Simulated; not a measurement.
# Sb2Cd2Fe2S4, a composed functional: a self-consistent calculation at fixed positions

Program: an electronic-structure code (development build), plane waves with its own PAW datasets. The cell is a known structure type with other elements put in, then strained and with its atoms displaced. It was generated, and needn't be a real material.

## Input

Lengths are in Å, energies in eV and positions fractional. Keys for the starting density, mixing and convergence are left out.

```yaml
crystal:
  lattice:
    - [0.040895, 3.788639, -0.016952]
    - [6.139527, -1.827022, 0.063559]
    - [0.095963, 0.043602, -9.157135]
  atoms:
    - { symbol: Sb, position: [0.284342, 0.580116, 0.318394] }
    - { symbol: Sb, position: [0.692306, 0.42862, 0.68679] }
    - { symbol: Cd, position: [0.004213, 0.001456, 0.989276] }
    - { symbol: Cd, position: [0.996964, 0.000659, 0.499534] }
    - { symbol: Fe, position: [0.39229, 0.730815, 0.919193] }
    - { symbol: Fe, position: [0.652498, 0.27777, 0.084963] }
    - { symbol: S, position: [0.37335, 0.715917, 0.543474] }
    - { symbol: S, position: [0.610518, 0.28655, 0.456212] }
    - { symbol: S, position: [0.911918, 0.834277, 0.261654] }
    - { symbol: S, position: [0.084316, 0.167104, 0.74626] }
kpoints:
  mp_grid: { grid: [5, 3, 2], shift: [0.0, 0.5, 0.0] }
magnetization:
  spin_polarized: false
scf:
  occupations: { method: fermi_dirac, width: 0.1159 }
  lower_state_search: "off"
hamiltonian:
  pseudopotentials: { kind: paw }
  xc:
    exchange: { pbe: { weight: 1.0, kappa: 0.524, mu: 0.2175 } }
    correlation: { pbe: { weight: 1.0, beta: 0.0386 } }
basis:
  ecutwfc: 420
```

## Result

- Free energy: -42057.5130 eV per cell, -4205.7513 eV per atom (its zero depends on the PAW datasets)
- Energy extrapolated to zero smearing: -42057.0546 eV per cell
- Valence electrons: 126
- k-points at the start of the run: 16
- Spin: not polarised

Electrons near each atom are the smooth valence density's integral over a sphere (radii in Å: Sb 1.40, Cd 1.40, Fe 1.40, S 1.32). The spheres may overlap, only waves up to 11 Å⁻¹ are summed, and the values aren't ionic charges.

| Atom | Electrons |
|---|---|
| Sb 1 | 13.25 |
| Sb 2 | 13.18 |
| Cd 3 | 18.96 |
| Cd 4 | 18.96 |
| Fe 5 | 15.10 |
| Fe 6 | 15.04 |
| S 7 | 5.58 |
| S 8 | 5.53 |
| S 9 | 5.45 |
| S 10 | 5.46 |

Long-wave Fourier components of the smooth valence density, as its integral over the cell times exp(-iG·r), in electrons:

| h k l | d, Å | Re | Im |
|---|---|---|---|
| 0 0 1 | 9.157 | 4.36 | 1.06 |
| 0 1 0 | 6.159 | 11.6 | 0.51 |
| 0 1 1 | 5.114 | 8.42 | 0.69 |
| 0 1 -1 | 5.107 | 5.09 | -1.50 |
| 0 0 2 | 4.579 | 30.2 | 2.91 |
| 0 1 2 | 3.677 | 10.4 | 3.03 |
| 0 1 -2 | 3.672 | 61.2 | -2.31 |
| 1 0 0 | 3.643 | 8.19 | 1.69 |
| 1 -1 0 | 3.599 | 13.4 | 1.37 |
| 1 0 1 | 3.396 | -11.7 | 0.55 |
| 1 0 -1 | 3.374 | -4.18 | 3.13 |
| 1 -1 1 | 3.359 | -5.32 | 4.88 |
| 1 -1 -1 | 3.340 | -12.2 | -2.61 |
| 0 2 0 | 3.080 | 7.90 | 0.37 |

This state isn't known to be the ground state.
